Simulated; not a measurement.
# Eu3BiN, PBE: a self-consistent calculation at fixed positions

Program: an electronic-structure code (development build), plane waves with its own PAW datasets. The cell is a known structure type with other elements put in, then strained and with its atoms displaced. It was generated, and needn't be a real material.

## Input

Lengths are in Å, energies in eV and positions fractional. Keys for the starting density, mixing and convergence are left out.

```yaml
crystal:
  lattice:
    - [5.242949, -0.044497, 0.03773]
    - [-0.044497, 5.092678, 0.052526]
    - [0.03773, 0.052526, 5.398955]
  atoms:
    - { symbol: Eu, position: [0.487045, 0.503675, 0.996297] }
    - { symbol: Eu, position: [0.993102, 0.505084, 0.486626] }
    - { symbol: Eu, position: [0.476831, 0.997434, 0.49136] }
    - { symbol: Bi, position: [0.999723, 0.999885, 0.010409] }
    - { symbol: "N", position: [0.504609, 0.504576, 0.497569] }
kpoints:
  mp_grid: { grid: [4, 4, 4], shift: [0.5, 0.0, 0.5] }
magnetization:
  spin_polarized: false
scf:
  occupations: { method: fermi_dirac }
  lower_state_search: "off"
hamiltonian:
  pseudopotentials: { kind: paw }
  xc: pbe
basis:
  ecutwfc: 420
```

## Result

- Free energy: -39064.5180 eV per cell, -7812.9036 eV per atom (its zero depends on the PAW datasets)
- Energy extrapolated to zero smearing: -39063.2502 eV per cell
- Valence electrons: 71
- k-points at the start of the run: 32
- Spin: not polarised

Electrons near each atom are the smooth valence density's integral over a sphere (radii in Å: Eu 1.40, Bi 1.40, N 1.02). The spheres may overlap, only waves up to 11 Å⁻¹ are summed, and the values aren't ionic charges.

| Atom | Electrons |
|---|---|
| Eu 1 | 14.72 |
| Eu 2 | 14.73 |
| Eu 3 | 14.75 |
| Bi 4 | 12.86 |
| N 5 | 4.64 |

Long-wave Fourier components of the smooth valence density, as its integral over the cell times exp(-iG·r), in electrons:

| h k l | d, Å | Re | Im |
|---|---|---|---|
| 0 0 1 | 5.398 | -6.24 | -2.47 |
| 1 0 0 | 5.242 | -6.06 | -2.36 |
| 0 1 0 | 5.091 | -6.19 | 1.11 |
| 1 0 1 | 3.788 | 2.37 | -1.06 |
| 0 1 1 | 3.742 | 2.41 | -0.90 |
| 1 0 -1 | 3.734 | 2.39 | 1.32 |
| 1 -1 0 | 3.684 | 2.45 | -1.12 |
| 0 1 -1 | 3.667 | 2.29 | 0.09 |
| 1 1 0 | 3.621 | 2.46 | -1.48 |
| 1 -1 -1 | 3.050 | 33.8 | 2.03 |
| 1 1 1 | 3.041 | 33.4 | 3.48 |
| 1 -1 1 | 3.037 | 33.3 | 4.02 |
| 1 1 -1 | 2.974 | 32.9 | 1.44 |
| 0 0 2 | 2.699 | 36.1 | 2.01 |

This state isn't known to be the ground state.
